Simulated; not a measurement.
# Sc4Sb2, r2SCAN: a self-consistent calculation at fixed positions

Program: an electronic-structure code (development build), plane waves with its own PAW datasets. The cell is a known structure type with other elements put in, at an estimated volume. It was generated, and needn't be a real material.

## Input

Lengths are in Å, energies in eV and positions fractional. Keys for the starting density, mixing and convergence are left out.

```yaml
crystal:
  lattice:
    - [0.0, 4.074192, 0.0]
    - [4.074192, 0.0, 0.0]
    - [2.037096, 2.037096, -8.017754]
  atoms:
    - { symbol: Sc, position: [0.5, 0.0, 0.0] }
    - { symbol: Sc, position: [0.0, 0.5, 0.0] }
    - { symbol: Sc, position: [0.17903, 0.17903, 0.64194] }
    - { symbol: Sc, position: [0.82097, 0.82097, 0.35806] }
    - { symbol: Sb, position: [0.36247, 0.36247, 0.27506] }
    - { symbol: Sb, position: [0.63753, 0.63753, 0.72494] }
kpoints:
  mp_grid: { grid: [5, 5, 3], shift: [0.0, 0.0, 0.0] }
magnetization:
  spin_polarized: false
scf:
  occupations: { method: fermi_dirac, width: 0.0758 }
  lower_state_search: "off"
hamiltonian:
  pseudopotentials: { kind: paw }
  xc: r2scan
basis:
  ecutwfc: 500
```

## Result

- Free energy: -21565.7073 eV per cell, -3594.2845 eV per atom (its zero depends on the PAW datasets)
- Energy extrapolated to zero smearing: -21565.6406 eV per cell
- Valence electrons: 74
- k-points at the start of the run: 24
- Spin: not polarised

Electrons near each atom are the smooth valence density's integral over a sphere (radii in Å: Sc 1.40, Sb 1.40). The spheres may overlap, only waves up to 11 Å⁻¹ are summed, and the values aren't ionic charges.

| Atom | Electrons |
|---|---|
| Sc 1 | 9.66 |
| Sc 2 | 9.66 |
| Sc 3 | 9.47 |
| Sc 4 | 9.47 |
| Sb 5 | 13.40 |
| Sb 6 | 13.40 |

Long-wave Fourier components of the smooth valence density, as the integral over the cell of the density times exp(-iG·r), in electrons:

| h k l | d, Å | Re | Im |
|---|---|---|---|
| 0 0 1 | 8.018 | 3.17 | 0.00 |
| 0 0 2 | 4.009 | -8.47 | 0.00 |
| 0 1 0 | 3.949 | -7.31 | 0.00 |
| 0 1 1 | 3.949 | -7.31 | 0.00 |
| 1 0 0 | 3.949 | -7.31 | 0.00 |
| 1 0 1 | 3.949 | -7.31 | 0.00 |
| 0 1 2 | 3.240 | 3.26 | 0.00 |
| 0 1 -1 | 3.240 | 3.26 | 0.00 |
| 1 0 2 | 3.240 | 3.26 | 0.00 |
| 1 0 -1 | 3.240 | 3.26 | 0.00 |
| 1 1 1 | 2.881 | 17.3 | 0.00 |
| 1 -1 0 | 2.881 | 17.3 | 0.00 |
| 1 1 0 | 2.711 | -21.1 | 0.00 |
| 1 1 2 | 2.711 | -21.1 | 0.00 |

This state isn't known to be the ground state.
